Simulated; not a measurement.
# Sb6Tm7, a composed functional: a self-consistent calculation at fixed positions

Program: an electronic-structure code (development build), plane waves with its own PAW datasets. The cell is a crystal's, with a point defect. It was generated, and needn't be a real material.

## Input

Lengths are in Å, energies in eV and positions fractional. Keys for the starting density, mixing and convergence are left out.

```yaml
crystal:
  lattice:
    - [-4.603381, 4.476237, 4.617656]
    - [4.655795, -4.561705, 4.755538]
    - [4.877464, 4.835788, -4.703124]
  atoms:
    - { symbol: Sb, position: [0.237803, 0.641633, 0.381835] }
    - { symbol: Sb, position: [0.382452, 0.258966, 0.618394] }
    - { symbol: Sb, position: [0.752195, 0.860203, 0.131856] }
    - { symbol: Sb, position: [0.126243, 0.759648, 0.870634] }
    - { symbol: Sb, position: [0.61972, 0.370851, 0.239814] }
    - { symbol: Sb, position: [0.880455, 0.142311, 0.746906] }
    - { symbol: Tm, position: [0.150794, 0.139043, 0.161216] }
    - { symbol: Tm, position: [0.858112, 0.503271, 0.983825] }
    - { symbol: Tm, position: [0.481207, 0.976951, 0.325267] }
    - { symbol: Tm, position: [0.000319, 0.843348, 0.491498] }
    - { symbol: Tm, position: [0.354785, 0.499701, 0.006304] }
    - { symbol: Tm, position: [0.67526, 0.680881, 0.672843] }
    - { symbol: Tm, position: [0.0054, 0.334779, 0.487783] }
kpoints:
  mp_grid: { grid: [3, 3, 3], shift: [0.5, 0.0, 0.5] }
magnetization:
  spin_polarized: false
scf:
  occupations: { method: cold, width: 0.2542 }
  lower_state_search: "off"
hamiltonian:
  pseudopotentials: { kind: paw }
  xc:
    exchange: { pbe: { weight: 1.0, kappa: 0.774, mu: 0.1878 } }
    correlation: { pbe: { weight: 1.0, beta: 0.0858 } }
basis:
  ecutwfc: 420
```

## Result

- Free energy: -128718.4529 eV per cell, -9901.4195 eV per atom (its zero depends on the PAW datasets)
- Energy extrapolated to zero smearing: -128718.6569 eV per cell
- Valence electrons: 251
- k-points at the start of the run: 14
- Spin: not polarised

Electrons near each atom are the smooth valence density's integral over a sphere (radii in Å: Sb 1.40, Tm 1.40). The spheres may overlap, only waves up to 11 Å⁻¹ are summed, and the values aren't ionic charges.

| Atom | Electrons |
|---|---|
| Sb 1 | 13.20 |
| Sb 2 | 13.17 |
| Sb 3 | 13.21 |
| Sb 4 | 13.17 |
| Sb 5 | 13.13 |
| Sb 6 | 13.17 |
| Tm 7 | 20.81 |
| Tm 8 | 20.80 |
| Tm 9 | 20.80 |
| Tm 10 | 20.81 |
| Tm 11 | 20.81 |
| Tm 12 | 20.76 |
| Tm 13 | 20.80 |

Long-wave Fourier components of the smooth valence density, as its integral over the cell times exp(-iG·r), in electrons:

| h k l | d, Å | Re | Im |
|---|---|---|---|
| 0 0 1 | 6.855 | -9.08 | -19.4 |
| 0 1 0 | 6.719 | -16.1 | 6.29 |
| 0 1 -1 | 6.664 | -15.0 | 21.7 |
| 1 0 -1 | 6.639 | 12.7 | -14.4 |
| 1 0 0 | 6.540 | 24.6 | -2.04 |
| 1 -1 0 | 6.467 | 21.3 | -2.70 |
| 1 -1 -1 | 4.760 | 10.7 | -18.0 |
| 1 1 -1 | 4.686 | 13.6 | -12.5 |
| 1 -1 1 | 4.649 | 9.87 | 12.0 |
| 0 1 1 | 3.942 | -37.2 | -20.0 |
| 1 0 -2 | 3.936 | 23.8 | -26.9 |
| 0 1 -2 | 3.909 | -23.1 | 13.8 |
| 1 1 -2 | 3.878 | 15.2 | -4.32 |
| 1 0 1 | 3.874 | -27.3 | 15.9 |

This state isn't known to be the ground state.
